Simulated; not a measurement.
# Co2Sn4, PBE: a self-consistent calculation at fixed positions

Program: an electronic-structure code (development build), plane waves with its own PAW datasets. The cell is a known structure type with other elements put in, at an estimated volume. It was generated, and needn't be a real material.

## Input

Lengths are in Å, energies in eV and positions fractional. Keys for the starting density, mixing and convergence are left out.

```yaml
crystal:
  lattice:
    - [5.643759, 0.0, 0.0]
    - [0.0, 6.429305, 0.0]
    - [0.0, 0.0, 3.086553]
  atoms:
    - { symbol: Co, position: [0.0, 0.0, 0.0] }
    - { symbol: Co, position: [0.5, 0.5, 0.5] }
    - { symbol: Sn, position: [0.17, 0.3666, 0.0] }
    - { symbol: Sn, position: [0.83, 0.6334, 0.0] }
    - { symbol: Sn, position: [0.67, 0.1334, 0.5] }
    - { symbol: Sn, position: [0.33, 0.8666, 0.5] }
kpoints:
  mp_grid: { grid: [3, 3, 6], shift: [0.5, 0.0, 0.0] }
magnetization:
  spin_polarized: false
scf:
  occupations: { method: cold, width: 0.0358 }
  lower_state_search: "off"
hamiltonian:
  pseudopotentials: { kind: paw }
  xc: pbe
basis:
  ecutwfc: 420
```

## Result

- Free energy: -34347.5650 eV per cell, -5724.5942 eV per atom (its zero depends on the PAW datasets)
- Energy extrapolated to zero smearing: -34347.5646 eV per cell
- Valence electrons: 90
- k-points at the start of the run: 16
- Spin: not polarised

Electrons near each atom are the smooth valence density's integral over a sphere (radii in Å: Co 1.39, Sn 1.40). The spheres may overlap, only waves up to 11 Å⁻¹ are summed, and the values aren't ionic charges.

| Atom | Electrons |
|---|---|
| Co 1 | 16.89 |
| Co 2 | 16.89 |
| Sn 3 | 12.49 |
| Sn 4 | 12.49 |
| Sn 5 | 12.49 |
| Sn 6 | 12.49 |

Long-wave Fourier components of the smooth valence density, as its integral over the cell times exp(-iG·r), in electrons:

| h k l | d, Å | Re | Im |
|---|---|---|---|
| 1 1 0 | 4.241 | 15.7 | 0.00 |
| 1 -1 0 | 4.241 | 15.7 | 0.00 |
| 0 2 0 | 3.215 | 22.6 | 0.00 |
| 2 0 0 | 2.822 | 7.97 | 0.00 |
| 1 2 0 | 2.793 | 26.5 | 0.00 |
| 1 -2 0 | 2.793 | -26.5 | 0.00 |
| 0 1 1 | 2.783 | 3.92 | 0.00 |
| 0 1 -1 | 2.783 | 3.92 | 0.00 |
| 1 0 1 | 2.708 | 38.3 | 0.00 |
| 1 0 -1 | 2.708 | 38.3 | 0.00 |
| 2 1 0 | 2.584 | -17.7 | 0.00 |
| 2 -1 0 | 2.584 | 17.7 | 0.00 |
| 1 1 1 | 2.496 | -17.7 | 0.00 |
| 1 1 -1 | 2.496 | -17.7 | 0.00 |

This state isn't known to be the ground state.
